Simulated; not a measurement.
# F6Rb2KCr, r2SCAN: a self-consistent calculation at fixed positions

Program: an electronic-structure code (development build), plane waves with its own PAW datasets. The cell is strained, with displaced atoms. It was generated, and needn't be a real material.

## Input

Lengths are in Å, energies in eV and positions fractional. Keys for the starting density, mixing and convergence are left out.

```yaml
crystal:
  lattice:
    - [-0.057708, 4.292545, 4.302629]
    - [4.283487, -0.005406, 4.250326]
    - [4.294338, 4.251094, -0.016257]
  atoms:
    - { symbol: F, position: [0.771106, 0.2254, 0.226383] }
    - { symbol: F, position: [0.216479, 0.782491, 0.22196] }
    - { symbol: F, position: [0.215602, 0.776326, 0.788702] }
    - { symbol: F, position: [0.79047, 0.210721, 0.776487] }
    - { symbol: F, position: [0.222514, 0.231456, 0.77569] }
    - { symbol: F, position: [0.769759, 0.785822, 0.227149] }
    - { symbol: Rb, position: [0.255787, 0.253183, 0.23636] }
    - { symbol: Rb, position: [0.7532, 0.742741, 0.755246] }
    - { symbol: K, position: [0.503746, 0.510108, 0.499061] }
    - { symbol: Cr, position: [0.000678, 0.997959, 0.997212] }
kpoints:
  mp_grid: { grid: [4, 4, 4], shift: [0.0, 0.0, 0.0] }
magnetization:
  spin_polarized: false
scf:
  occupations: { method: tetrahedron }
  lower_state_search: "off"
hamiltonian:
  pseudopotentials: { kind: paw }
  xc: r2scan
basis:
  ecutwfc: 500
```

## Result

- Free energy: -16350.2375 eV per cell, -1635.0238 eV per atom (its zero depends on the PAW datasets)
- Valence electrons: 83
- k-points at the start of the run: 36
- Spin: not polarised

Electrons near each atom are the smooth valence density's integral over a sphere (radii in Å: F 0.96, Rb 1.40, K 1.40, Cr 1.40). The spheres may overlap, only waves up to 11 Å⁻¹ are summed, and the values aren't ionic charges.

| Atom | Electrons |
|---|---|
| F 1 | 6.75 |
| F 2 | 6.76 |
| F 3 | 6.77 |
| F 4 | 6.77 |
| F 5 | 6.75 |
| F 6 | 6.77 |
| Rb 7 | 7.46 |
| Rb 8 | 7.46 |
| K 9 | 8.02 |
| Cr 10 | 14.53 |

Long-wave Fourier components of the smooth valence density, as its integral over the cell times exp(-iG·r), in electrons:

| h k l | d, Å | Re | Im |
|---|---|---|---|
| 1 0 0 | 5.014 | 11.7 | 0.20 |
| 0 0 1 | 4.950 | 12.1 | 0.03 |
| 0 1 0 | 4.934 | 11.4 | 0.48 |
| 1 1 1 | 4.926 | 11.2 | 0.71 |
| 0 1 1 | 4.317 | 19.2 | -0.35 |
| 1 1 0 | 4.284 | 19.0 | 0.53 |
| 1 0 1 | 4.274 | 19.5 | 0.37 |
| 1 0 -1 | 3.065 | 13.1 | -2.41 |
| 1 -1 0 | 3.054 | 13.6 | 0.51 |
| 2 1 1 | 3.038 | 13.2 | 0.20 |
| 1 1 2 | 3.021 | 13.1 | 0.30 |
| 1 2 1 | 3.017 | 12.9 | 1.26 |
| 0 1 -1 | 3.013 | 13.0 | 0.27 |
| 1 -1 -1 | 2.620 | 3.28 | -0.98 |

This state isn't known to be the ground state.
